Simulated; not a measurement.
# O3AlLa, a composed functional: a self-consistent calculation at fixed positions

Program: an electronic-structure code (development build), plane waves with its own PAW datasets. The cell matches entry 2206576 of the Crystallography Open Database, at 1.061 times its volume per atom.

## Input

Lengths are in Å, energies in eV and positions fractional. Keys for the starting density, mixing and convergence are left out.

```yaml
crystal:
  lattice:
    - [3.867044, 0.0, 0.0]
    - [0.0, 3.867044, 0.0]
    - [0.0, 0.0, 3.867044]
  atoms:
    - { symbol: O, position: [0.5, 0.0, 0.0] }
    - { symbol: O, position: [0.0, 0.5, 0.0] }
    - { symbol: O, position: [0.0, 0.0, 0.5] }
    - { symbol: Al, position: [0.0, 0.0, 0.0] }
    - { symbol: La, position: [0.5, 0.5, 0.5] }
kpoints:
  mp_grid: { grid: [5, 5, 5], shift: [0.0, 0.0, 0.0] }
magnetization:
  spin_polarized: false
scf:
  occupations: { method: cold, width: 0.1751 }
  lower_state_search: "off"
hamiltonian:
  pseudopotentials: { kind: paw }
  xc: { exchange: r2scan, correlation: pbe }
basis:
  ecutwfc: 500
```

## Result

- Free energy: -8520.6275 eV per cell, -1704.1255 eV per atom (its zero depends on the PAW datasets)
- Energy extrapolated to zero smearing: -8520.6275 eV per cell
- Valence electrons: 32
- k-points at the start of the run: 10
- Spin: not polarised

Electrons near each atom are the smooth valence density's integral over a sphere (radii in Å: O 0.95, Al 1.40, La 1.40). The spheres may overlap, only waves up to 11 Å⁻¹ are summed, and the values aren't ionic charges.

| Atom | Electrons |
|---|---|
| O 1 | 5.82 |
| O 2 | 5.82 |
| O 3 | 5.82 |
| Al 4 | 3.57 |
| La 5 | 8.06 |

Long-wave Fourier components of the smooth valence density, as its integral over the cell times exp(-iG·r), in electrons:

| h k l | d, Å | Re | Im |
|---|---|---|---|
| 0 0 1 | 3.867 | 0.51 | 0.00 |
| 0 1 0 | 3.867 | 0.51 | 0.00 |
| 1 0 0 | 3.867 | 0.51 | 0.00 |
| 0 1 1 | 2.734 | -0.69 | 0.00 |
| 0 1 -1 | 2.734 | -0.69 | 0.00 |
| 1 0 1 | 2.734 | -0.69 | 0.00 |
| 1 0 -1 | 2.734 | -0.69 | 0.00 |
| 1 1 0 | 2.734 | -0.69 | 0.00 |
| 1 -1 0 | 2.734 | -0.69 | 0.00 |
| 1 1 1 | 2.233 | -12.7 | 0.00 |
| 1 1 -1 | 2.233 | -12.7 | 0.00 |
| 1 -1 1 | 2.233 | -12.7 | 0.00 |
| 1 -1 -1 | 2.233 | -12.7 | 0.00 |
| 0 0 2 | 1.933 | 9.82 | 0.00 |

This state isn't known to be the ground state.
